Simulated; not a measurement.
# C, PBE: a self-consistent calculation at fixed positions

Program: an electronic-structure code (development build), plane waves with its own PAW datasets. The system is an isolated atom, molecule or cluster in a periodic box.

## Input

Lengths are in Å, energies in eV and positions fractional. Keys for the starting density, mixing and convergence are left out.

```yaml
crystal:
  lattice:
    - [10.957827, 0.0, 0.0]
    - [0.0, 10.957827, 0.0]
    - [0.0, 0.0, 10.957827]
  atoms:
    - { symbol: C, position: [0.5, 0.5, 0.5], spin: 2.0 }
kpoints:
  mp_grid: { grid: [1, 1, 1], shift: [0.0, 0.0, 0.0] }
magnetization:
  spin_polarized: true
scf:
  occupations: { method: fermi_dirac, width: 0.0309 }
hamiltonian:
  pseudopotentials: { kind: paw }
  xc: pbe
basis:
  ecutwfc: 420
```

## Result

- Free energy: -243.0814 eV per cell, -243.0814 eV per atom (its zero depends on the PAW datasets)
- Energy extrapolated to zero smearing: -243.0813 eV per cell
- Valence electrons: 4
- k-points at the start of the run: 1 (the crystal's symmetry wasn't imposed)
- Spin: collinear
- Total spin moment of the cell: about 2.0 μB

Electrons near each atom are the smooth valence density's integral over a sphere (radii in Å: C 1.06). The spheres may overlap, only waves up to 11 Å⁻¹ are summed, and the values aren't ionic charges. The spin moments are the program's own, from other spheres that don't overlap.

| Atom | Electrons | Spin moment, μB |
|---|---|---|
| C 1 | 2.89 | 2.00 |

Long-wave Fourier components of the smooth valence density, as its integral over the cell times exp(-iG·r), in electrons:

| h k l | d, Å | Re | Im |
|---|---|---|---|
| 0 0 1 | 10.958 | -3.79 | 0.00 |
| 0 1 0 | 10.958 | -3.79 | 0.00 |
| 1 0 0 | 10.958 | -3.79 | 0.00 |
| 0 1 1 | 7.748 | 3.56 | 0.00 |
| 0 1 -1 | 7.748 | 3.64 | 0.00 |
| 1 0 1 | 7.748 | 3.56 | 0.00 |
| 1 0 -1 | 7.748 | 3.64 | 0.00 |
| 1 1 0 | 7.748 | 3.64 | 0.00 |
| 1 -1 0 | 7.748 | 3.56 | 0.00 |
| 1 1 1 | 6.327 | -3.38 | 0.00 |
| 1 1 -1 | 6.327 | -3.54 | 0.00 |
| 1 -1 1 | 6.327 | -3.38 | 0.00 |
| 1 -1 -1 | 6.327 | -3.38 | 0.00 |
| 0 0 2 | 5.479 | 3.25 | 0.00 |

This state isn't known to be the ground state.
